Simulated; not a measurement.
# Si6Au4Li6, a composed functional: a self-consistent calculation at fixed positions

Program: an electronic-structure code (development build), plane waves with its own PAW datasets. The cell is disordered. It was generated, and needn't be a real material.

## Input

Lengths are in Å, energies in eV and positions fractional. Keys for the starting density, mixing and convergence are left out.

```yaml
crystal:
  lattice:
    - [6.079982, -0.24137, -0.431015]
    - [-0.691108, 5.483129, 0.524863]
    - [-0.461437, 0.840215, 7.027494]
  atoms:
    - { symbol: Si, position: [0.873069, 0.26413, 0.165614] }
    - { symbol: Si, position: [0.170928, 0.76164, 0.729776] }
    - { symbol: Si, position: [0.664411, 0.662504, 0.040399] }
    - { symbol: Si, position: [0.45871, 0.309392, 0.201177] }
    - { symbol: Au, position: [0.597203, 0.904376, 0.282784] }
    - { symbol: Au, position: [0.254095, 0.331028, 0.79354] }
    - { symbol: Au, position: [0.530289, 0.113767, 0.562315] }
    - { symbol: Au, position: [0.691172, 0.369288, 0.832579] }
    - { symbol: Li, position: [0.01879, 0.165763, 0.506769] }
    - { symbol: Li, position: [0.183525, 0.587568, 0.092576] }
    - { symbol: Li, position: [0.780156, 0.505909, 0.378419] }
    - { symbol: Li, position: [0.907929, 0.001236, 0.866391] }
    - { symbol: Si, position: [0.421502, 0.952775, 0.945372] }
    - { symbol: Si, position: [0.798931, 0.767011, 0.611525] }
    - { symbol: Li, position: [0.350034, 0.513636, 0.444805] }
    - { symbol: Li, position: [0.142495, 0.985736, 0.189254] }
kpoints:
  mp_grid: { grid: [3, 4, 3], shift: [0.5, 0.0, 0.5] }
magnetization:
  spin_polarized: false
scf:
  occupations: { method: fermi_dirac }
  lower_state_search: "off"
hamiltonian:
  pseudopotentials: { kind: paw }
  xc: { exchange: { pbe: 0.48, rpbe: 0.52 }, correlation: pbe }
basis:
  ecutwfc: 420
```

## Result

- Free energy: -57679.6368 eV per cell, -3604.9773 eV per atom (its zero depends on the PAW datasets)
- Energy extrapolated to zero smearing: -57679.5624 eV per cell
- Valence electrons: 118
- k-points at the start of the run: 19
- Spin: not polarised

Electrons near each atom are the smooth valence density's integral over a sphere (radii in Å: Si 1.40, Au 1.40, Li 1.40). The spheres may overlap, only waves up to 11 Å⁻¹ are summed, and the values aren't ionic charges.

| Atom | Electrons |
|---|---|
| Si 1 | 3.55 |
| Si 2 | 3.53 |
| Si 3 | 3.75 |
| Si 4 | 3.66 |
| Au 5 | 18.30 |
| Au 6 | 18.07 |
| Au 7 | 18.04 |
| Au 8 | 18.22 |
| Li 9 | 3.04 |
| Li 10 | 3.15 |
| Li 11 | 3.38 |
| Li 12 | 3.22 |
| Si 13 | 3.83 |
| Si 14 | 3.60 |
| Li 15 | 3.04 |
| Li 16 | 2.94 |

Long-wave Fourier components of the smooth valence density, as its integral over the cell times exp(-iG·r), in electrons:

| h k l | d, Å | Re | Im |
|---|---|---|---|
| 0 0 1 | 6.881 | -2.57 | 16.4 |
| 1 0 0 | 5.977 | -32.7 | 11.5 |
| 0 1 0 | 5.360 | 6.10 | -24.5 |
| 1 0 -1 | 4.771 | 1.83 | -5.94 |
| 0 1 1 | 4.710 | 11.6 | -18.8 |
| 1 -1 0 | 4.312 | -7.88 | -0.20 |
| 1 0 1 | 4.292 | 20.1 | 0.39 |
| 1 -1 -1 | 4.121 | -9.69 | -7.94 |
| 0 1 -1 | 3.870 | -42.1 | 17.4 |
| 1 1 0 | 3.732 | -16.7 | 11.1 |
| 0 0 2 | 3.441 | -18.4 | 12.1 |
| 1 1 1 | 3.385 | 4.44 | -0.89 |
| 1 -1 1 | 3.316 | 24.7 | 5.20 |
| 0 1 2 | 3.201 | 10.3 | -10.3 |

This state isn't known to be the ground state.
